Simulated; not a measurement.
# Pd4Sb4Se4, PBE: a self-consistent calculation at fixed positions

Program: an electronic-structure code (development build), plane waves with its own PAW datasets. The cell is strained, with displaced atoms. It was generated, and needn't be a real material.

## Input

Lengths are in Å, energies in eV and positions fractional. Keys for the starting density, mixing and convergence are left out.

```yaml
crystal:
  lattice:
    - [6.286116, 0.012763, 0.035706]
    - [0.012763, 6.373801, -0.042543]
    - [0.035706, -0.042543, 6.418613]
  atoms:
    - { symbol: Pd, position: [0.239961, 0.741762, 0.247025] }
    - { symbol: Pd, position: [0.249652, 0.242224, 0.749178] }
    - { symbol: Pd, position: [0.761526, 0.740049, 0.752619] }
    - { symbol: Pd, position: [0.752499, 0.257819, 0.258894] }
    - { symbol: Sb, position: [0.130759, 0.132681, 0.124879] }
    - { symbol: Sb, position: [0.372326, 0.855584, 0.637168] }
    - { symbol: Sb, position: [0.614888, 0.367223, 0.870134] }
    - { symbol: Sb, position: [0.86799, 0.62112, 0.370362] }
    - { symbol: Se, position: [0.62026, 0.85924, 0.137853] }
    - { symbol: Se, position: [0.860739, 0.135753, 0.624691] }
    - { symbol: Se, position: [0.128367, 0.629736, 0.880552] }
    - { symbol: Se, position: [0.365517, 0.378062, 0.357278] }
kpoints:
  mp_grid: { grid: [3, 3, 3], shift: [0.0, 0.0, 0.0] }
magnetization:
  spin_polarized: false
scf:
  occupations: { method: tetrahedron }
  lower_state_search: "off"
hamiltonian:
  pseudopotentials: { kind: paw }
  xc: pbe
basis:
  ecutwfc: 420
```

## Result

- Free energy: -75710.0516 eV per cell, -6309.1710 eV per atom (its zero depends on the PAW datasets)
- Valence electrons: 196
- k-points at the start of the run: 14
- Spin: not polarised

Electrons near each atom are the smooth valence density's integral over a sphere (radii in Å: Pd 1.40, Sb 1.40, Se 1.40). The spheres may overlap, only waves up to 11 Å⁻¹ are summed, and the values aren't ionic charges.

| Atom | Electrons |
|---|---|
| Pd 1 | 17.47 |
| Pd 2 | 17.40 |
| Pd 3 | 17.40 |
| Pd 4 | 17.43 |
| Sb 5 | 13.10 |
| Sb 6 | 13.07 |
| Sb 7 | 13.10 |
| Sb 8 | 13.15 |
| Se 9 | 14.99 |
| Se 10 | 15.02 |
| Se 11 | 15.07 |
| Se 12 | 15.04 |

Long-wave Fourier components of the smooth valence density, as its integral over the cell times exp(-iG·r), in electrons:

| h k l | d, Å | Re | Im |
|---|---|---|---|
| 0 0 1 | 6.418 | 0.97 | -1.52 |
| 0 1 0 | 6.373 | -4.90 | 0.72 |
| 1 0 0 | 6.286 | 0.48 | -0.91 |
| 0 1 -1 | 4.553 | -0.37 | 2.06 |
| 1 0 1 | 4.516 | -1.02 | -1.21 |
| 0 1 1 | 4.492 | 0.08 | 7.35 |
| 1 1 0 | 4.485 | 0.70 | 2.85 |
| 1 -1 0 | 4.466 | -0.86 | 2.28 |
| 1 0 -1 | 4.466 | -0.09 | -6.96 |
| 1 -1 1 | 3.696 | 2.62 | 16.6 |
| 1 1 -1 | 3.678 | -4.08 | 19.0 |
| 1 1 1 | 3.674 | -3.69 | -17.3 |
| 1 -1 -1 | 3.636 | -2.80 | -20.3 |
| 0 0 2 | 3.209 | -54.9 | 1.09 |

This state isn't known to be the ground state.
